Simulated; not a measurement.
# La2Fe2Ge6, PBE: a self-consistent calculation at fixed positions

Program: an electronic-structure code (development build), plane waves with its own PAW datasets. The cell is a known structure type with other elements put in, then strained and with its atoms displaced. It was generated, and needn't be a real material.

## Input

Lengths are in Å, energies in eV and positions fractional. Keys for the starting density, mixing and convergence are left out.

```yaml
crystal:
  lattice:
    - [3.10809, 5.38678, 0.01354]
    - [-3.082559, 5.37204, -0.01189]
    - [0.023649, 0.000886, 5.806272]
  atoms:
    - { symbol: La, position: [0.370797, 0.312049, 0.764548] }
    - { symbol: La, position: [0.65276, 0.627195, 0.245082] }
    - { symbol: Fe, position: [0.963613, 0.049504, 0.00868] }
    - { symbol: Fe, position: [0.039654, 0.982247, 0.493307] }
    - { symbol: Ge, position: [0.190888, 0.201133, 0.236633] }
    - { symbol: Ge, position: [0.840298, 0.373315, 0.750408] }
    - { symbol: Ge, position: [0.642234, 0.184648, 0.275082] }
    - { symbol: Ge, position: [0.85395, 0.783727, 0.732481] }
    - { symbol: Ge, position: [0.134306, 0.65634, 0.243856] }
    - { symbol: Ge, position: [0.3499, 0.801919, 0.750417] }
kpoints:
  mp_grid: { grid: [4, 4, 3], shift: [0.5, 0.5, 0.0] }
magnetization:
  spin_polarized: false
scf:
  occupations: { method: fermi_dirac }
  lower_state_search: "off"
hamiltonian:
  pseudopotentials: { kind: paw }
  xc: pbe
basis:
  ecutwfc: 420
```

## Result

- Free energy: -47234.4629 eV per cell, -4723.4463 eV per atom (its zero depends on the PAW datasets)
- Energy extrapolated to zero smearing: -47234.3432 eV per cell
- Valence electrons: 138
- k-points at the start of the run: 24
- Spin: not polarised

Electrons near each atom are the smooth valence density's integral over a sphere (radii in Å: La 1.40, Fe 1.40, Ge 1.40). The spheres may overlap, only waves up to 11 Å⁻¹ are summed, and the values aren't ionic charges.

| Atom | Electrons |
|---|---|
| La 1 | 8.29 |
| La 2 | 8.31 |
| Fe 3 | 15.95 |
| Fe 4 | 16.02 |
| Ge 5 | 12.99 |
| Ge 6 | 13.08 |
| Ge 7 | 13.07 |
| Ge 8 | 12.94 |
| Ge 9 | 13.03 |
| Ge 10 | 13.02 |

Long-wave Fourier components of the smooth valence density, as its integral over the cell times exp(-iG·r), in electrons:

| h k l | d, Å | Re | Im |
|---|---|---|---|
| 0 0 1 | 5.806 | -0.74 | -1.32 |
| 1 1 0 | 5.379 | 25.0 | -1.30 |
| 1 0 0 | 5.377 | 29.7 | -0.42 |
| 0 1 0 | 5.355 | 19.2 | -2.33 |
| 1 0 1 | 3.959 | -9.49 | 2.24 |
| 0 1 -1 | 3.950 | 13.4 | -3.26 |
| 1 1 1 | 3.947 | 12.8 | -1.76 |
| 1 1 -1 | 3.946 | -14.4 | -1.51 |
| 1 0 -1 | 3.931 | 10.6 | 2.78 |
| 0 1 1 | 3.923 | -17.0 | -8.72 |
| 2 1 0 | 3.110 | 10.3 | 1.40 |
| 1 2 0 | 3.097 | 14.7 | 2.42 |
| 1 -1 0 | 3.095 | 9.31 | -6.95 |
| 0 0 2 | 2.903 | -40.9 | -1.19 |

This state isn't known to be the ground state.
